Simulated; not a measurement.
# O6Sr2Mn2, PBEsol +U: a self-consistent calculation at fixed positions

Program: an electronic-structure code (development build), plane waves with its own PAW datasets. The cell is a known structure type with other elements put in, at an estimated volume. It was generated, and needn't be a real material.

## Input

Lengths are in Å, energies in eV and positions fractional. Keys for the starting density, mixing and convergence are left out.

```yaml
crystal:
  lattice:
    - [5.537839, 0.0, 0.0]
    - [-2.76892, 4.795914, 0.0]
    - [0.0, 0.0, 4.678561]
  atoms:
    - { symbol: O, position: [0.1495, 0.299, 0.25], spin: 0.0 }
    - { symbol: O, position: [0.8505, 0.1495, 0.75], spin: 0.0 }
    - { symbol: O, position: [0.701, 0.8505, 0.25], spin: 0.0 }
    - { symbol: O, position: [0.8505, 0.701, 0.75], spin: 0.0 }
    - { symbol: O, position: [0.1495, 0.8505, 0.25], spin: 0.0 }
    - { symbol: O, position: [0.299, 0.1495, 0.75], spin: 0.0 }
    - { symbol: Sr, position: [0.3333, 0.6667, 0.75], spin: 0.0 }
    - { symbol: Sr, position: [0.6666, 0.3333, 0.25], spin: 0.0 }
    - { symbol: Mn, position: [0.0, 0.0, 0.0], spin: 4.5 }
    - { symbol: Mn, position: [0.0, 0.0, 0.5], spin: -4.5 }
kpoints:
  mp_grid: { grid: [4, 4, 4], shift: [0.0, 0.0, 0.0] }
magnetization:
  spin_polarized: true
scf:
  occupations: { method: fermi_dirac }
hamiltonian:
  pseudopotentials: { kind: paw }
  xc: pbesol
  hubbard:
    projectors: all-electron-ortho-atomic
    sites: [{ species: Mn, l: d, u_eff: 5.39 }]
    double_counting: amf
basis:
  ecutwfc: 420
```

## Result

- Free energy: -18098.0917 eV per cell, -1809.8092 eV per atom (its zero depends on the PAW datasets)
- Energy extrapolated to zero smearing: -18098.0917 eV per cell
- Valence electrons: 86
- k-points at the start of the run: 24
- Spin: collinear
- Total spin moment of the cell: about 0.0 μB

Electrons near each atom are the smooth valence density's integral over a sphere (radii in Å: O 0.95, Sr 1.40, Mn 1.40). The spheres may overlap, only waves up to 11 Å⁻¹ are summed, and the values aren't ionic charges. The spin moments are the program's own, from other spheres that don't overlap.

| Atom | Electrons | Spin moment, μB |
|---|---|---|
| O 1 | 5.73 | 0.00 |
| O 2 | 5.73 | 0.00 |
| O 3 | 5.73 | 0.00 |
| O 4 | 5.73 | 0.00 |
| O 5 | 5.73 | 0.00 |
| O 6 | 5.73 | 0.00 |
| Sr 7 | 7.96 | 0.00 |
| Sr 8 | 7.96 | 0.00 |
| Mn 9 | 16.80 | 0.60 |
| Mn 10 | 16.80 | -0.60 |

Long-wave Fourier components of the smooth valence density, as its integral over the cell times exp(-iG·r), in electrons:

| h k l | d, Å | Re | Im |
|---|---|---|---|
| 0 1 0 | 4.796 | 27.7 | 0.00 |
| 1 0 0 | 4.796 | 27.7 | 0.00 |
| 1 -1 0 | 4.796 | 27.7 | 0.00 |
| 0 1 1 | 3.349 | -2.66 | 0.00 |
| 0 1 -1 | 3.349 | 2.66 | 0.00 |
| 1 -1 1 | 3.349 | -2.67 | 0.00 |
| 1 -1 -1 | 3.349 | 2.67 | 0.00 |
| 1 0 1 | 3.349 | 2.67 | 0.00 |
| 1 0 -1 | 3.349 | -2.67 | 0.00 |
| 1 1 0 | 2.769 | 20.1 | 0.00 |
| 1 -2 0 | 2.769 | 20.1 | 0.00 |
| 2 -1 0 | 2.769 | 20.1 | 0.01 |
| 0 2 0 | 2.398 | 3.46 | 0.00 |
| 2 0 0 | 2.398 | 3.46 | 0.00 |

This state isn't known to be the ground state.
